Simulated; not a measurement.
# YFeO2, a composed functional: a self-consistent calculation at fixed positions

Program: an electronic-structure code (development build), plane waves with its own PAW datasets. The cell is a known structure type with other elements put in, then strained and with its atoms displaced. It was generated, and needn't be a real material.

## Input

Lengths are in Å, energies in eV and positions fractional. Keys for the starting density, mixing and convergence are left out.

```yaml
crystal:
  lattice:
    - [3.985664, -0.001671, 0.00043]
    - [-0.001671, 3.985311, 0.000331]
    - [0.000375, 0.000288, 3.467944]
  atoms:
    - { symbol: "Y", position: [0.501894, 0.495648, 0.496561] }
    - { symbol: Fe, position: [0.996667, 0.982758, 0.004879], spin: 4.0 }
    - { symbol: O, position: [0.502817, 0.004198, 0.021435] }
    - { symbol: O, position: [0.995424, 0.498905, 0.012461] }
kpoints:
  mp_grid: { grid: [5, 5, 5], shift: [0, 0, 0] }
magnetization:
  spin_polarized: true
scf:
  occupations: { method: gaussian, width: 0.0547 }
hamiltonian:
  pseudopotentials: { kind: paw }
  xc:
    exchange: hjs_pbesol
    correlation: pbesol
    exx: { coeff: 0.168, omega: 0.282 }
basis:
  ecutwfc: 420
```

## Result

- Free energy: -9387.7116 eV per cell, -2346.9279 eV per atom (its zero depends on the PAW datasets)
- Energy extrapolated to zero smearing: -9387.7109 eV per cell
- Valence electrons: 39
- k-points at the start of the run: 63
- Spin: collinear
- Total spin moment of the cell: about 3.4 μB

Electrons near each atom are the smooth valence density's integral over a sphere (radii in Å: Y 1.40, Fe 1.40, O 0.95). The spheres may overlap, only waves up to 11 Å⁻¹ are summed, and the values aren't ionic charges. The spin moments are the program's own, from other spheres that don't overlap.

| Atom | Electrons | Spin moment, μB |
|---|---|---|
| Y 1 | 8.66 | -0.02 |
| Fe 2 | 15.90 | 3.07 |
| O 3 | 5.68 | 0.09 |
| O 4 | 5.68 | 0.10 |

Long-wave Fourier components of the smooth valence density, as its integral over the cell times exp(-iG·r), in electrons:

| h k l | d, Å | Re | Im |
|---|---|---|---|
| 1 0 0 | 3.986 | 6.21 | 0.60 |
| 0 1 0 | 3.985 | 6.15 | 1.04 |
| 0 0 1 | 3.468 | 15.8 | -1.55 |
| 1 -1 0 | 2.819 | 7.25 | -1.30 |
| 1 1 0 | 2.817 | 7.02 | 1.53 |
| 1 0 1 | 2.616 | 14.8 | 0.37 |
| 0 1 1 | 2.616 | 14.7 | 0.67 |
| 1 0 -1 | 2.616 | 14.8 | 0.34 |
| 0 1 -1 | 2.616 | 14.7 | 1.55 |
| 1 -1 1 | 2.188 | -1.00 | -0.40 |
| 1 -1 -1 | 2.188 | -0.93 | -1.15 |
| 1 1 1 | 2.187 | -1.01 | 1.52 |
| 1 1 -1 | 2.186 | -1.10 | 0.79 |
| 2 0 0 | 1.993 | 17.2 | 0.35 |

This state isn't known to be the ground state.
